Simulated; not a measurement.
# K2CaC2O6H, PBE: a self-consistent calculation at fixed positions

Program: an electronic-structure code (development build), plane waves with its own PAW datasets. The cell is a crystal's, with a point defect. It was generated, and needn't be a real material.

## Input

Lengths are in Å, energies in eV and positions fractional. Keys for the starting density, mixing and convergence are left out.

```yaml
crystal:
  lattice:
    - [2.71879, 4.624036, 0.191279]
    - [-2.559484, 4.53206, 0.116846]
    - [0.030593, -2.851994, 6.061437]
  atoms:
    - { symbol: K, position: [0.215184, 0.216925, 0.638054] }
    - { symbol: K, position: [0.791292, 0.781375, 0.374108] }
    - { symbol: Ca, position: [0.000471, 0.993483, 0.988146] }
    - { symbol: C, position: [0.600663, 0.577895, 0.771556] }
    - { symbol: C, position: [0.405742, 0.427281, 0.224039] }
    - { symbol: O, position: [0.713215, 0.327704, 0.765587] }
    - { symbol: O, position: [0.731917, 0.725011, 0.775994] }
    - { symbol: O, position: [0.301517, 0.734839, 0.762357] }
    - { symbol: O, position: [0.286697, 0.678377, 0.242724] }
    - { symbol: O, position: [0.685223, 0.270408, 0.240452] }
    - { symbol: O, position: [0.287207, 0.252389, 0.234471] }
    - { symbol: H, position: [0.465553, 0.058905, 0.031347] }
kpoints:
  mp_grid: { grid: [4, 4, 3], shift: [0.5, 0.0, 0.5] }
magnetization:
  spin_polarized: false
scf:
  occupations: { method: methfessel_paxton, width: 0.0235 }
  lower_state_search: "off"
hamiltonian:
  pseudopotentials: { kind: paw }
  xc: pbe
basis:
  ecutwfc: 420
```

## Result

- Free energy: -8815.9963 eV per cell, -734.6664 eV per atom (its zero depends on the PAW datasets)
- Energy extrapolated to zero smearing: -8815.9963 eV per cell
- Valence electrons: 73
- k-points at the start of the run: 24
- Spin: not polarised

Electrons near each atom are the smooth valence density's integral over a sphere (radii in Å: K 1.40, Ca 1.40, C 1.06, O 0.95, H 0.66). The spheres may overlap, only waves up to 11 Å⁻¹ are summed, and the values aren't ionic charges.

| Atom | Electrons |
|---|---|
| K 1 | 7.89 |
| K 2 | 7.88 |
| Ca 3 | 8.65 |
| C 4 | 6.57 |
| C 5 | 6.55 |
| O 6 | 6.27 |
| O 7 | 6.01 |
| O 8 | 5.88 |
| O 9 | 6.27 |
| O 10 | 5.98 |
| O 11 | 5.85 |
| H 12 | 0.55 |

Long-wave Fourier components of the smooth valence density, as its integral over the cell times exp(-iG·r), in electrons:

| h k l | d, Å | Re | Im |
|---|---|---|---|
| 0 0 1 | 6.152 | 3.07 | 0.82 |
| 1 0 0 | 4.557 | -3.03 | -0.24 |
| 0 1 0 | 4.385 | -1.10 | 0.12 |
| 1 1 -1 | 4.369 | -1.87 | -0.26 |
| 1 1 0 | 4.205 | 7.31 | 0.42 |
| 1 0 -1 | 4.053 | 7.23 | -1.61 |
| 0 1 -1 | 4.031 | 9.49 | 0.00 |
| 1 0 1 | 3.366 | -1.73 | 1.49 |
| 0 1 1 | 3.239 | -0.34 | -0.34 |
| 1 1 -2 | 3.145 | -2.89 | -0.31 |
| 0 0 2 | 3.076 | -25.7 | 1.85 |
| 1 1 1 | 2.968 | 24.7 | 0.12 |
| 0 1 -2 | 2.841 | 26.8 | 0.47 |
| 1 0 -2 | 2.812 | 26.0 | -0.52 |

This state isn't known to be the ground state.
